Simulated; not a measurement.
# Cd2O2Cl2H2, r2SCAN: a self-consistent calculation at fixed positions

Program: an electronic-structure code (development build), plane waves with its own PAW datasets. The cell matches entry 1520991 of the Crystallography Open Database, at 0.997 times its volume per atom.

## Input

Lengths are in Å, energies in eV and positions fractional. Keys for the starting density, mixing and convergence are left out.

```yaml
crystal:
  lattice:
    - [3.660499, 0.0, 0.0]
    - [-1.830249, 3.170085, 0.0]
    - [0.0, 0.0, 10.218493]
  atoms:
    - { symbol: Cd, position: [0.3333, 0.6667, 0.00791] }
    - { symbol: Cd, position: [0.6666, 0.3333, 0.50791] }
    - { symbol: O, position: [0.0, 0.0, 0.0892] }
    - { symbol: O, position: [0.0, 0.0, 0.5892] }
    - { symbol: Cl, position: [0.3333, 0.6667, 0.3433] }
    - { symbol: Cl, position: [0.6666, 0.3333, 0.8433] }
    - { symbol: H, position: [0.0, 0.0, 0.18] }
    - { symbol: H, position: [0.0, 0.0, 0.68] }
kpoints:
  mp_grid: { grid: [6, 6, 2], shift: [0.0, 0.0, 0.5] }
magnetization:
  spin_polarized: false
scf:
  occupations: { method: gaussian, width: 0.0718 }
  lower_state_search: "off"
hamiltonian:
  pseudopotentials: { kind: paw }
  xc: r2scan
basis:
  ecutwfc: 500
```

## Result

- Free energy: -19877.4512 eV per cell, -2484.6814 eV per atom (its zero depends on the PAW datasets)
- Energy extrapolated to zero smearing: -19877.4512 eV per cell
- Valence electrons: 68
- k-points at the start of the run: 21
- Spin: not polarised

Electrons near each atom are the smooth valence density's integral over a sphere (radii in Å: Cd 1.40, O 0.95, Cl 1.28, H 0.66). The spheres may overlap, only waves up to 11 Å⁻¹ are summed, and the values aren't ionic charges.

| Atom | Electrons |
|---|---|
| Cd 1 | 18.61 |
| Cd 2 | 18.61 |
| O 3 | 5.89 |
| O 4 | 5.89 |
| Cl 5 | 6.25 |
| Cl 6 | 6.25 |
| H 7 | 1.16 |
| H 8 | 1.16 |

Long-wave Fourier components of the smooth valence density, as its integral over the cell times exp(-iG·r), in electrons:

| h k l | d, Å | Re | Im |
|---|---|---|---|
| 0 0 2 | 5.109 | 33.4 | -4.18 |
| 1 0 0 | 3.170 | -7.30 | -0.01 |
| 1 -1 0 | 3.170 | -7.30 | -0.01 |
| 0 1 0 | 3.170 | -7.29 | 0.00 |
| 1 0 1 | 3.028 | -6.29 | -20.0 |
| 1 0 -1 | 3.028 | 6.30 | -20.0 |
| 1 -1 1 | 3.028 | 6.29 | 20.0 |
| 1 -1 -1 | 3.028 | -6.30 | 20.0 |
| 0 1 1 | 3.028 | 6.30 | 20.0 |
| 0 1 -1 | 3.028 | -6.30 | 20.0 |
| 1 0 2 | 2.694 | -8.19 | -9.82 |
| 1 0 -2 | 2.694 | -8.19 | 9.82 |
| 1 -1 2 | 2.694 | -8.19 | -9.82 |
| 1 -1 -2 | 2.694 | -8.19 | 9.82 |

This state isn't known to be the ground state.
